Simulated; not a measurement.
# Pt4Cd4Sr4, a composed functional: a self-consistent calculation at fixed positions

Program: an electronic-structure code (development build), plane waves with its own PAW datasets. The cell is a known structure type with other elements put in, at an estimated volume, with no exact symmetry. It was generated, and needn't be a real material.

## Input

Lengths are in Å, energies in eV and positions fractional. Keys for the starting density, mixing and convergence are left out.

```yaml
crystal:
  lattice:
    - [7.58750144, -0.00085199, 0.01254753]
    - [-0.00050358, 4.49275449, -0.01162045]
    - [0.01430957, -0.02241996, 8.64576765]
  atoms:
    - { symbol: Pt, position: [0.33337, 0.220044, 0.415999] }
    - { symbol: Pt, position: [0.224964, 0.786872, 0.907193] }
    - { symbol: Pt, position: [0.755002, 0.302256, 0.148454] }
    - { symbol: Pt, position: [0.742384, 0.745402, 0.59809] }
    - { symbol: Cd, position: [0.157854, 0.263155, 0.059051] }
    - { symbol: Cd, position: [0.355976, 0.716167, 0.580225] }
    - { symbol: Cd, position: [0.66025, 0.206142, 0.415074] }
    - { symbol: Cd, position: [0.87894, 0.752448, 0.945393] }
    - { symbol: Sr, position: [0.983819, 0.24889, 0.676052] }
    - { symbol: Sr, position: [0.457229, 0.742691, 0.210078] }
    - { symbol: Sr, position: [0.543499, 0.238063, 0.806408] }
    - { symbol: Sr, position: [0.938758, 0.711102, 0.313734] }
kpoints:
  mp_grid: { grid: [3, 4, 2], shift: [0.0, 0.5, 0.0] }
magnetization:
  spin_polarized: false
scf:
  occupations: { method: methfessel_paxton, width: 0.2421 }
  lower_state_search: "off"
hamiltonian:
  pseudopotentials: { kind: paw }
  xc: { exchange: { rpbe: 0.26, slater: 0.74 }, correlation: vwn5 }
basis:
  ecutwfc: 420
```

## Result

- Free energy: -96003.4310 eV per cell, -8000.2859 eV per atom (its zero depends on the PAW datasets)
- Energy extrapolated to zero smearing: -96003.4276 eV per cell
- Valence electrons: 192
- k-points at the start of the run: 12
- Spin: not polarised

Electrons near each atom are the smooth valence density's integral over a sphere (radii in Å: Pt 1.40, Cd 1.40, Sr 1.40). The spheres may overlap, only waves up to 11 Å⁻¹ are summed, and the values aren't ionic charges.

| Atom | Electrons |
|---|---|
| Pt 1 | 17.07 |
| Pt 2 | 17.00 |
| Pt 3 | 17.08 |
| Pt 4 | 17.04 |
| Cd 5 | 18.85 |
| Cd 6 | 18.87 |
| Cd 7 | 19.18 |
| Cd 8 | 18.82 |
| Sr 9 | 8.10 |
| Sr 10 | 8.13 |
| Sr 11 | 8.04 |
| Sr 12 | 8.19 |

Long-wave Fourier components of the smooth valence density, as its integral over the cell times exp(-iG·r), in electrons:

| h k l | d, Å | Re | Im |
|---|---|---|---|
| 0 0 1 | 8.646 | -3.80 | -4.54 |
| 1 0 0 | 7.588 | -3.82 | 4.88 |
| 1 0 1 | 5.712 | 46.0 | -3.59 |
| 1 0 -1 | 5.694 | 29.7 | -14.3 |
| 0 1 0 | 4.493 | -0.56 | 0.84 |
| 0 0 2 | 4.323 | 34.9 | -1.26 |
| 0 1 -1 | 3.995 | 32.6 | 0.81 |
| 0 1 1 | 3.978 | -38.5 | 6.04 |
| 1 -1 0 | 3.866 | -6.32 | -11.2 |
| 1 1 0 | 3.865 | 0.15 | 5.51 |
| 2 0 0 | 3.794 | -40.8 | 14.6 |
| 1 0 2 | 3.761 | 11.6 | -16.4 |
| 1 0 -2 | 3.751 | -1.63 | -10.1 |
| 1 -1 1 | 3.538 | -0.07 | -2.04 |

This state isn't known to be the ground state.
